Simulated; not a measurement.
# Li4Zn2Sn2Se8, PBE: a self-consistent calculation at fixed positions

Program: an electronic-structure code (development build), plane waves with its own PAW datasets. The cell is strained, with displaced atoms. It was generated, and needn't be a real material.

## Input

Lengths are in Å, energies in eV and positions fractional. Keys for the starting density, mixing and convergence are left out.

```yaml
crystal:
  lattice:
    - [6.616381, -0.002076, 0.028335]
    - [-0.002183, 6.973899, -0.005312]
    - [0.028095, -0.006287, 8.360435]
  atoms:
    - { symbol: Li, position: [0.388776, 0.137906, 0.34721] }
    - { symbol: Li, position: [0.869401, 0.849596, 0.841648] }
    - { symbol: Li, position: [0.379153, 0.681148, 0.088673] }
    - { symbol: Li, position: [0.880006, 0.335735, 0.589786] }
    - { symbol: Zn, position: [0.375241, 0.680916, 0.608227] }
    - { symbol: Zn, position: [0.891329, 0.317363, 0.098318] }
    - { symbol: Sn, position: [0.889088, 0.802551, 0.363441] }
    - { symbol: Sn, position: [0.354417, 0.16513, 0.846693] }
    - { symbol: Se, position: [0.486046, 0.806379, 0.360337] }
    - { symbol: Se, position: [0.977422, 0.172759, 0.872007] }
    - { symbol: Se, position: [0.482534, 0.331201, 0.623918] }
    - { symbol: Se, position: [0.004013, 0.667249, 0.110863] }
    - { symbol: Se, position: [0.468752, 0.831076, 0.848165] }
    - { symbol: Se, position: [0.979068, 0.164758, 0.3492] }
    - { symbol: Se, position: [0.973584, 0.674683, 0.587898] }
    - { symbol: Se, position: [0.495089, 0.358355, 0.11142] }
kpoints:
  mp_grid: { grid: [3, 3, 2], shift: [0.0, 0.5, 0.5] }
magnetization:
  spin_polarized: false
scf:
  occupations: { method: fermi_dirac }
  lower_state_search: "off"
hamiltonian:
  pseudopotentials: { kind: paw }
  xc: pbe
basis:
  ecutwfc: 420
```

## Result

- Free energy: -63268.4654 eV per cell, -3954.2791 eV per atom (its zero depends on the PAW datasets)
- Energy extrapolated to zero smearing: -63268.4653 eV per cell
- Valence electrons: 192
- k-points at the start of the run: 9
- Spin: not polarised

Electrons near each atom are the smooth valence density's integral over a sphere (radii in Å: Li 1.40, Zn 1.40, Sn 1.40, Se 1.40). The spheres may overlap, only waves up to 11 Å⁻¹ are summed, and the values aren't ionic charges.

| Atom | Electrons |
|---|---|
| Li 1 | 2.73 |
| Li 2 | 2.76 |
| Li 3 | 3.05 |
| Li 4 | 2.80 |
| Zn 5 | 11.32 |
| Zn 6 | 11.42 |
| Sn 7 | 12.60 |
| Sn 8 | 12.41 |
| Se 9 | 15.11 |
| Se 10 | 15.24 |
| Se 11 | 15.17 |
| Se 12 | 15.13 |
| Se 13 | 15.19 |
| Se 14 | 15.10 |
| Se 15 | 15.40 |
| Se 16 | 14.98 |

Long-wave Fourier components of the smooth valence density, as the integral over the cell of the density times exp(-iG·r), in electrons:

| h k l | d, Å | Re | Im |
|---|---|---|---|
| 0 0 1 | 8.360 | -0.40 | -0.25 |
| 0 1 0 | 6.974 | -1.99 | 3.75 |
| 1 0 0 | 6.616 | 2.31 | -2.59 |
| 0 1 -1 | 5.359 | -5.64 | -30.0 |
| 0 1 1 | 5.351 | 6.08 | -21.6 |
| 1 0 1 | 5.207 | 19.7 | -22.6 |
| 1 0 -1 | 5.169 | -14.9 | 19.2 |
| 1 -1 0 | 4.801 | 1.04 | 0.72 |
| 1 1 0 | 4.798 | 5.07 | -3.85 |
| 0 0 2 | 4.180 | -0.23 | 0.98 |
| 1 -1 1 | 4.175 | -5.42 | -2.42 |
| 1 1 1 | 4.170 | 0.71 | -13.5 |
| 1 1 -1 | 4.154 | -3.14 | -5.74 |
| 1 -1 -1 | 4.152 | -9.61 | -0.55 |

This state isn't known to be the ground state.
